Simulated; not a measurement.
# Pd3SeI, a composed functional: a self-consistent calculation at fixed positions

Program: an electronic-structure code (development build), plane waves with its own PAW datasets. The cell is a known structure type with other elements put in, at an estimated volume. It was generated, and needn't be a real material.

## Input

Lengths are in Å, energies in eV and positions fractional. Keys for the starting density, mixing and convergence are left out.

```yaml
crystal:
  lattice:
    - [4.70076231, 0.0, 0.0]
    - [0.0, 4.70076231, 0.0]
    - [0.0, 0.0, 4.70076231]
  atoms:
    - { symbol: Pd, position: [0.53, 0.8895, 0.0175] }
    - { symbol: Pd, position: [0.0175, 0.53, 0.8895] }
    - { symbol: Pd, position: [0.8895, 0.0175, 0.53] }
    - { symbol: Se, position: [0.0319, 0.0319, 0.0319] }
    - { symbol: I, position: [0.5, 0.5, 0.5] }
kpoints:
  mp_grid: { grid: [4, 4, 4], shift: [0.0, 0.0, 0.0] }
magnetization:
  spin_polarized: false
scf:
  occupations: { method: tetrahedron }
  lower_state_search: "off"
hamiltonian:
  pseudopotentials: { kind: paw }
  xc: { exchange: { rpw86: 0.84, pbe: 0.16 }, correlation: pbe }
basis:
  ecutwfc: 420
```

## Result

- Free energy: -34085.8442 eV per cell, -6817.1688 eV per atom (its zero depends on the PAW datasets)
- Valence electrons: 87
- k-points at the start of the run: 14
- Spin: not polarised

Electrons near each atom are the smooth valence density's integral over a sphere (radii in Å: Pd 1.40, Se 1.40, I 1.40). The spheres may overlap, only waves up to 11 Å⁻¹ are summed, and the values aren't ionic charges.

| Atom | Electrons |
|---|---|
| Pd 1 | 17.30 |
| Pd 2 | 17.30 |
| Pd 3 | 17.30 |
| Se 4 | 15.47 |
| I 5 | 15.00 |

Long-wave Fourier components of the smooth valence density, as its integral over the cell times exp(-iG·r), in electrons:

| h k l | d, Å | Re | Im |
|---|---|---|---|
| 0 0 1 | 4.701 | 11.3 | 8.01 |
| 0 1 0 | 4.701 | 11.3 | 8.01 |
| 1 0 0 | 4.701 | 11.3 | 8.01 |
| 0 1 1 | 3.324 | 8.97 | 0.04 |
| 0 1 -1 | 3.324 | 10.6 | 17.7 |
| 1 0 1 | 3.324 | 8.97 | 0.04 |
| 1 0 -1 | 3.324 | 10.6 | -17.7 |
| 1 1 0 | 3.324 | 8.97 | 0.04 |
| 1 -1 0 | 3.324 | 10.6 | 17.7 |
| 1 1 1 | 2.714 | -30.5 | -18.1 |
| 1 1 -1 | 2.714 | -21.5 | -6.70 |
| 1 -1 1 | 2.714 | -21.5 | -6.70 |
| 1 -1 -1 | 2.714 | -21.5 | 6.70 |
| 0 0 2 | 2.350 | 35.5 | 0.09 |

This state isn't known to be the ground state.
